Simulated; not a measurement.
# ZnBa, PBEsol with spin-orbit coupling: a self-consistent calculation at fixed positions

Program: an electronic-structure code (development build), plane waves with its own PAW datasets. The cell is a known structure type with other elements put in, at an estimated volume, with no exact symmetry. It was generated, and needn't be a real material.

## Input

Lengths are in Å, energies in eV and positions fractional. Keys for the starting density, mixing and convergence are left out.

```yaml
crystal:
  lattice:
    - [0.06866802, 3.04166387, 3.04970287]
    - [3.10573346, 0.04406725, 3.07430365]
    - [3.0709983, 3.03152949, 0.07880241]
  atoms:
    - { symbol: Zn, position: [0.44991, 0.50187, 0.456274] }
    - { symbol: Ba, position: [0.047785, 0.93358, 0.9855] }
kpoints:
  mp_grid: { grid: [5, 5, 5], shift: [0.5, 0.0, 0.5] }
magnetization:
  noncollinear: true
  spin_orbit: true
scf:
  occupations: { method: fermi_dirac }
hamiltonian:
  pseudopotentials: { kind: paw_fr }
  xc: pbesol
basis:
  ecutwfc: 420
```

## Result

- Free energy: -9147.1971 eV per cell, -4573.5985 eV per atom (its zero depends on the PAW datasets)
- Energy extrapolated to zero smearing: -9147.1624 eV per cell
- Valence electrons: 22
- k-points at the start of the run: 63
- Spin: spinor wavefunctions, with every site's spin moment under 0.01 μB

Electrons near each atom are the smooth valence density's integral over a sphere (radii in Å: Zn 1.40, Ba 1.40). The spheres may overlap, only waves up to 11 Å⁻¹ are summed, and the values aren't ionic charges.

| Atom | Electrons |
|---|---|
| Zn 1 | 11.33 |
| Ba 2 | 7.51 |

Long-wave Fourier components of the smooth valence density, as its integral over the cell times exp(-iG·r), in electrons:

| h k l | d, Å | Re | Im |
|---|---|---|---|
| 1 1 1 | 3.572 | -3.30 | -4.11 |
| 0 1 0 | 3.504 | -5.12 | 1.90 |
| 1 0 0 | 3.467 | -4.49 | -4.11 |
| 0 0 1 | 3.451 | -4.45 | -2.08 |
| 0 1 1 | 3.053 | 11.3 | 3.89 |
| 1 1 0 | 3.021 | 11.5 | 2.94 |
| 1 0 1 | 3.014 | 10.3 | 4.05 |
| 1 2 1 | 2.184 | 6.92 | 4.50 |
| 1 1 2 | 2.156 | 5.76 | 5.49 |
| 2 1 1 | 2.153 | 5.58 | 5.11 |
| 1 -1 0 | 2.133 | 7.32 | 1.27 |
| 0 1 -1 | 2.115 | 7.58 | -1.47 |
| 1 0 -1 | 2.112 | 7.79 | -0.22 |
| 1 2 2 | 1.863 | -3.51 | -4.05 |

This state isn't known to be the ground state.
